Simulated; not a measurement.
# Cu2Yb2As4, LDA: a self-consistent calculation at fixed positions

Program: an electronic-structure code (development build), plane waves with its own PAW datasets. The cell is disordered. It was generated, and needn't be a real material.

## Input

Lengths are in Å, energies in eV and positions fractional. Keys for the starting density, mixing and convergence are left out.

```yaml
crystal:
  lattice:
    - [4.607802, -0.530481, 0.976009]
    - [-0.349862, 6.071749, -0.054756]
    - [0.926447, -0.502249, 5.612353]
  atoms:
    - { symbol: Cu, position: [0.714161, 0.371029, 0.001441] }
    - { symbol: Cu, position: [0.074681, 0.175261, 0.575691] }
    - { symbol: Yb, position: [0.12989, 0.655612, 0.5217] }
    - { symbol: Yb, position: [0.603019, 0.90011, 0.948824] }
    - { symbol: As, position: [0.351403, 0.473232, 0.830982] }
    - { symbol: As, position: [0.108547, 0.199065, 0.136101] }
    - { symbol: As, position: [0.636402, 0.287606, 0.446417] }
    - { symbol: As, position: [0.994194, 0.714856, 0.103976] }
kpoints:
  mp_grid: { grid: [4, 3, 4], shift: [0.5, 0.0, 0.5] }
magnetization:
  spin_polarized: false
scf:
  occupations: { method: fermi_dirac }
  lower_state_search: "off"
hamiltonian:
  pseudopotentials: { kind: paw }
  xc: lda
basis:
  ecutwfc: 420
```

## Result

- Free energy: -59327.6969 eV per cell, -7415.9621 eV per atom (its zero depends on the PAW datasets)
- Energy extrapolated to zero smearing: -59327.5860 eV per cell
- Valence electrons: 146
- k-points at the start of the run: 24
- Spin: not polarised

Electrons near each atom are the smooth valence density's integral over a sphere (radii in Å: Cu 1.40, Yb 1.40, As 1.40). The spheres may overlap, only waves up to 11 Å⁻¹ are summed, and the values aren't ionic charges.

| Atom | Electrons |
|---|---|
| Cu 1 | 18.77 |
| Cu 2 | 18.63 |
| Yb 3 | 22.16 |
| Yb 4 | 22.22 |
| As 5 | 14.53 |
| As 6 | 14.29 |
| As 7 | 14.28 |
| As 8 | 14.36 |

Long-wave Fourier components of the smooth valence density, as its integral over the cell times exp(-iG·r), in electrons:

| h k l | d, Å | Re | Im |
|---|---|---|---|
| 0 1 0 | 5.987 | -13.8 | -13.0 |
| 0 0 1 | 5.299 | 14.0 | 6.53 |
| 1 0 0 | 4.359 | 15.4 | -1.55 |
| 1 0 1 | 4.184 | -17.1 | 15.4 |
| 0 1 -1 | 4.065 | 7.40 | 11.5 |
| 0 1 1 | 3.878 | 2.06 | 4.24 |
| 1 -1 0 | 3.788 | -10.4 | 4.25 |
| 1 -1 1 | 3.747 | -14.2 | 11.0 |
| 1 1 0 | 3.309 | 7.43 | 9.22 |
| 1 1 1 | 3.181 | -21.2 | -8.27 |
| 0 2 0 | 2.994 | -26.9 | 0.64 |
| 1 0 -1 | 2.895 | -28.2 | 37.3 |
| 1 0 2 | 2.744 | -13.3 | -28.3 |
| 1 -1 -1 | 2.679 | 23.6 | -0.57 |

This state isn't known to be the ground state.
